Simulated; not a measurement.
# F2Sr2Se2Cu2, PBE: a self-consistent calculation at fixed positions

Program: an electronic-structure code (development build), plane waves with its own PAW datasets. The cell matches entry 1528748 of the Crystallography Open Database, at 0.979 times its volume per atom.

## Input

Lengths are in Å, energies in eV and positions fractional. Keys for the starting density, mixing and convergence are left out.

```yaml
crystal:
  lattice:
    - [4.034175, 0.0, 0.0]
    - [0.0, 4.034175, 0.0]
    - [0.0, 0.0, 8.77927]
  atoms:
    - { symbol: F, position: [0.25, 0.75, 0.5] }
    - { symbol: F, position: [0.75, 0.25, 0.5] }
    - { symbol: Sr, position: [0.25, 0.25, 0.1601] }
    - { symbol: Sr, position: [0.75, 0.75, 0.8399] }
    - { symbol: Se, position: [0.25, 0.25, 0.6708] }
    - { symbol: Se, position: [0.75, 0.75, 0.3292] }
    - { symbol: Cu, position: [0.25, 0.75, 0.0] }
    - { symbol: Cu, position: [0.75, 0.25, 0.0] }
kpoints:
  mp_grid: { grid: [5, 5, 2], shift: [0.0, 0.0, 0.0] }
magnetization:
  spin_polarized: false
scf:
  occupations: { method: fermi_dirac }
  lower_state_search: "off"
hamiltonian:
  pseudopotentials: { kind: paw }
  xc: pbe
basis:
  ecutwfc: 420
```

## Result

- Free energy: -32885.9274 eV per cell, -4110.7409 eV per atom (its zero depends on the PAW datasets)
- Energy extrapolated to zero smearing: -32885.7846 eV per cell
- Valence electrons: 104
- k-points at the start of the run: 12
- Spin: not polarised

Electrons near each atom are the smooth valence density's integral over a sphere (radii in Å: F 0.96, Sr 1.40, Se 1.40, Cu 1.40). The spheres may overlap, only waves up to 11 Å⁻¹ are summed, and the values aren't ionic charges.

| Atom | Electrons |
|---|---|
| F 1 | 6.57 |
| F 2 | 6.57 |
| Sr 3 | 8.46 |
| Sr 4 | 8.46 |
| Se 5 | 14.60 |
| Se 6 | 14.60 |
| Cu 7 | 18.71 |
| Cu 8 | 18.71 |

Long-wave Fourier components of the smooth valence density, as its integral over the cell times exp(-iG·r), in electrons:

| h k l | d, Å | Re | Im |
|---|---|---|---|
| 0 0 1 | 8.779 | 18.0 | 0.00 |
| 0 0 2 | 4.390 | 25.8 | 0.00 |
| 0 1 1 | 3.666 | 11.7 | 0.00 |
| 0 1 -1 | 3.666 | -11.7 | 0.00 |
| 1 0 1 | 3.666 | 11.7 | 0.00 |
| 1 0 -1 | 3.666 | -11.7 | 0.00 |
| 0 1 2 | 2.970 | -26.2 | 0.00 |
| 0 1 -2 | 2.970 | 26.2 | 0.00 |
| 1 0 2 | 2.970 | -26.2 | 0.00 |
| 1 0 -2 | 2.970 | 26.2 | 0.00 |
| 0 0 3 | 2.926 | 30.3 | 0.00 |
| 1 1 0 | 2.853 | 9.59 | 0.00 |
| 1 -1 0 | 2.853 | -9.59 | 0.00 |
| 1 1 1 | 2.713 | 22.6 | 0.00 |

This state isn't known to be the ground state.
